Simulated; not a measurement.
# Se6Er3Rb3, a composed functional: a self-consistent calculation at fixed positions

Program: an electronic-structure code (development build), plane waves with its own PAW datasets. The cell is a slab in vacuum. It was generated, and needn't be a real material.

## Input

Lengths are in Å, energies in eV and positions fractional. Keys for the starting density, mixing and convergence are left out.

```yaml
crystal:
  lattice:
    - [8.099076, 0.0, 0.0]
    - [-1.034246, -3.959426, 0.0]
    - [0.0, 0.0, 23.481811]
  atoms:
    - { symbol: Se, position: [0.679779, 0.24542, 0.020474] }
    - { symbol: Se, position: [0.610364, 0.758568, 0.172857] }
    - { symbol: Se, position: [0.570314, 0.234173, 0.317613] }
    - { symbol: Se, position: [0.237966, 0.071879, 0.097639] }
    - { symbol: Se, position: [0.179619, 0.536804, 0.248185] }
    - { symbol: Se, position: [0.135077, 0.022301, 0.398984] }
    - { symbol: Er, position: [0.499628, 0.720906, 0.056013] }
    - { symbol: Er, position: [0.408636, 0.163731, 0.203275] }
    - { symbol: Er, position: [0.341256, 0.579509, 0.35321] }
    - { symbol: Rb, position: [0.940626, 0.397298, 0.125384] }
    - { symbol: Rb, position: [0.86275, 0.861733, 0.276193] }
    - { symbol: Rb, position: [0.809345, 0.316751, 0.429431] }
kpoints:
  mp_grid: { grid: [3, 5, 1], shift: [0.0, 0.5, 0.0] }
magnetization:
  spin_polarized: false
scf:
  occupations: { method: fermi_dirac }
  lower_state_search: "off"
hamiltonian:
  pseudopotentials: { kind: paw }
  xc: { exchange: { slater: 0.39, b88: 0.61 }, correlation: pbesol }
basis:
  ecutwfc: 420
```

## Result

- Free energy: -78305.7498 eV per cell, -6525.4792 eV per atom (its zero depends on the PAW datasets)
- Energy extrapolated to zero smearing: -78304.8567 eV per cell
- Valence electrons: 189
- k-points at the start of the run: 8
- Spin: not polarised

Electrons near each atom are the smooth valence density's integral over a sphere (radii in Å: Se 1.40, Er 1.40, Rb 1.40). The spheres may overlap, only waves up to 11 Å⁻¹ are summed, and the values aren't ionic charges.

| Atom | Electrons |
|---|---|
| Se 1 | 15.11 |
| Se 2 | 15.15 |
| Se 3 | 15.09 |
| Se 4 | 14.98 |
| Se 5 | 15.06 |
| Se 6 | 15.02 |
| Er 7 | 20.05 |
| Er 8 | 20.00 |
| Er 9 | 19.99 |
| Rb 10 | 7.50 |
| Rb 11 | 7.52 |
| Rb 12 | 7.46 |

Long-wave Fourier components of the smooth valence density, as the integral over the cell of the density times exp(-iG·r), in electrons:

| h k l | d, Å | Re | Im |
|---|---|---|---|
| 0 0 1 | 23.482 | 27.5 | -130 |
| 0 0 2 | 11.741 | -19.8 | -9.37 |
| 1 0 0 | 7.836 | -47.2 | -22.6 |
| 0 0 3 | 7.827 | 23.5 | -31.6 |
| 1 0 1 | 7.433 | -54.7 | 44.9 |
| 1 0 -1 | 7.433 | -2.64 | -17.2 |
| 1 0 2 | 6.518 | 13.4 | 38.2 |
| 1 0 -2 | 6.518 | -3.37 | 3.15 |
| 0 0 4 | 5.870 | -12.1 | -16.9 |
| 1 0 3 | 5.538 | -19.1 | 2.43 |
| 1 0 -3 | 5.538 | -9.11 | 1.50 |
| 1 0 4 | 4.698 | -5.67 | 41.7 |
| 1 0 -4 | 4.698 | -5.26 | 3.95 |
| 0 0 5 | 4.696 | 20.0 | -11.2 |

This state isn't known to be the ground state. Spin polarisation was switched off, and a magnetic state may lie much lower.
